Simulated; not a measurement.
# Ba2Ti2O6, r2SCAN +U: a self-consistent calculation at fixed positions

Program: an electronic-structure code (development build), plane waves with its own PAW datasets. The cell matches entry 9014273 of the Crystallography Open Database, at 0.974 times its volume per atom.

## Input

Lengths are in Å, energies in eV and positions fractional. Keys for the starting density, mixing and convergence are left out.

```yaml
crystal:
  lattice:
    - [3.95088921, 3.95088921, 0.0]
    - [0.0, 3.95088921, 3.99053687]
    - [3.95088921, 0.0, 3.99053687]
  atoms:
    - { symbol: Ba, position: [0.0, 0.0, 0.0], spin: 0.0 }
    - { symbol: Ba, position: [0.5, 0.5, 0.5], spin: 0.0 }
    - { symbol: Ti, position: [0.3675, 0.1325, 0.1325], spin: 1.0 }
    - { symbol: Ti, position: [0.8675, 0.6325, 0.6325], spin: -1.0 }
    - { symbol: O, position: [0.0115, 0.4885, 0.4885], spin: 0.0 }
    - { symbol: O, position: [0.5115, 0.9885, 0.9885], spin: 0.0 }
    - { symbol: O, position: [0.132, 0.868, 0.368], spin: 0.0 }
    - { symbol: O, position: [0.632, 0.368, 0.868], spin: 0.0 }
    - { symbol: O, position: [0.132, 0.368, 0.868], spin: 0.0 }
    - { symbol: O, position: [0.632, 0.868, 0.368], spin: 0.0 }
kpoints:
  mp_grid: { grid: [4, 4, 4], shift: [0.0, 0.5, 0.5] }
magnetization:
  spin_polarized: true
scf:
  occupations: { method: fermi_dirac }
hamiltonian:
  pseudopotentials: { kind: paw }
  xc: r2scan
  hubbard: { projectors: atomic, sites: [{ species: Ti, l: d, u_eff: 2.55 }] }
total_charge: 2
basis:
  ecutwfc: 500
```

## Result

- Free energy: -20343.9388 eV per cell, -2034.3939 eV per atom (its zero depends on the PAW datasets)
- Energy extrapolated to zero smearing: -20343.8528 eV per cell
- Valence electrons: 78
- k-points at the start of the run: 11
- Spin: collinear
- Total spin moment of the cell: about -2.0 μB

Electrons near each atom are the smooth valence density's integral over a sphere (radii in Å: Ba 1.40, Ti 1.40, O 0.95). The spheres may overlap, only waves up to 11 Å⁻¹ are summed, and the values aren't ionic charges. The spin moments are the program's own, from other spheres that don't overlap.

| Atom | Electrons | Spin moment, μB |
|---|---|---|
| Ba 1 | 7.81 | -0.12 |
| Ba 2 | 7.81 | -0.12 |
| Ti 3 | 15.46 | 0.01 |
| Ti 4 | 15.46 | 0.01 |
| O 5 | 7.39 | -0.01 |
| O 6 | 7.39 | -0.01 |
| O 7 | 5.81 | -0.38 |
| O 8 | 5.81 | -0.38 |
| O 9 | 5.81 | -0.38 |
| O 10 | 5.81 | -0.38 |

Long-wave Fourier components of the smooth valence density, as its integral over the cell times exp(-iG·r), in electrons:

| h k l | d, Å | Re | Im |
|---|---|---|---|
| 0 1 1 | 3.990 | 20.7 | -36.5 |
| 1 0 1 | 3.951 | -17.1 | 0.00 |
| 1 1 0 | 3.951 | -17.1 | 0.00 |
| 1 0 -1 | 2.808 | -0.89 | -12.8 |
| 1 1 2 | 2.808 | -0.89 | 12.8 |
| 1 2 1 | 2.808 | -0.89 | 12.8 |
| 1 -1 0 | 2.808 | -0.89 | -12.8 |
| 0 1 -1 | 2.794 | 11.3 | 0.00 |
| 2 1 1 | 2.794 | 11.3 | 0.00 |
| 0 0 2 | 2.289 | 8.10 | 3.82 |
| 0 2 0 | 2.289 | 8.10 | 3.82 |
| 2 0 0 | 2.289 | 8.10 | -3.82 |
| 2 2 2 | 2.289 | 8.10 | 3.82 |
| 0 2 2 | 1.995 | -13.6 | 1.67 |

This state isn't known to be the ground state.
